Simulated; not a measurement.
# FeSe, r2SCAN +U with spin-orbit coupling: a self-consistent calculation at fixed positions

Program: an electronic-structure code (development build), plane waves with its own PAW datasets. The cell is a known structure type with other elements put in, at an estimated volume. It was generated, and needn't be a real material.

## Input

Lengths are in Å, energies in eV and positions fractional. Keys for the starting density, mixing and convergence are left out.

```yaml
crystal:
  lattice:
    - [0.0, 2.71585106, 2.71585106]
    - [2.71585106, 0.0, 2.71585106]
    - [2.71585106, 2.71585106, 0.0]
  atoms:
    - { symbol: Fe, position: [0.0, 0.0, 0.0] }
    - { symbol: Se, position: [0.5, 0.5, 0.5] }
kpoints:
  mp_grid: { grid: [6, 6, 6], shift: [0.0, 0.0, 0.0] }
magnetization:
  noncollinear: true
  spin_orbit: true
scf:
  occupations: { method: gaussian, width: 0.0222 }
hamiltonian:
  pseudopotentials: { kind: paw_fr }
  xc: r2scan
  hubbard:
    projectors: all-electron-ortho-atomic
    sites: [{ species: Fe, l: d, u: 4.53, j: 0.37 }]
basis:
  ecutwfc: 500
```

## Result

- Free energy: -9956.5274 eV per cell, -4978.2637 eV per atom (its zero depends on the PAW datasets)
- Energy extrapolated to zero smearing: -9956.5274 eV per cell
- Valence electrons: 32
- k-points at the start of the run: 16
- Spin: spinor wavefunctions, with every site's spin moment under 0.01 μB

Electrons near each atom are the smooth valence density's integral over a sphere (radii in Å: Fe 1.40, Se 1.40). The spheres may overlap, only waves up to 11 Å⁻¹ are summed, and the values aren't ionic charges.

| Atom | Electrons |
|---|---|
| Fe 1 | 15.04 |
| Se 2 | 15.11 |

Eigenvalues of the Hubbard occupation matrices (spin and orbital together):

- Fe 1 3d: 0.15 0.15 0.15 0.15 1.00 1.00 1.00 1.00 1.00 1.00

Long-wave Fourier components of the smooth valence density, as the integral over the cell of the density times exp(-iG·r), in electrons:

| h k l | d, Å | Re | Im |
|---|---|---|---|
| 0 0 1 | 3.136 | 0.39 | 0.00 |
| 0 1 0 | 3.136 | 0.39 | 0.00 |
| 1 0 0 | 3.136 | 0.39 | 0.00 |
| 1 1 1 | 3.136 | 0.39 | 0.00 |
| 0 1 1 | 2.716 | 20.8 | 0.00 |
| 1 0 1 | 2.716 | 20.8 | 0.00 |
| 1 1 0 | 2.716 | 20.8 | 0.00 |
| 0 1 -1 | 1.920 | 15.6 | 0.00 |
| 1 0 -1 | 1.920 | 15.6 | 0.00 |
| 1 1 2 | 1.920 | 15.6 | 0.00 |
| 1 2 1 | 1.920 | 15.6 | 0.00 |
| 1 -1 0 | 1.920 | 15.6 | 0.00 |
| 2 1 1 | 1.920 | 15.6 | 0.00 |
| 0 1 2 | 1.638 | 0.56 | 0.00 |

A later search on this cell and these settings reached a lower state, so the state above isn't the ground state.
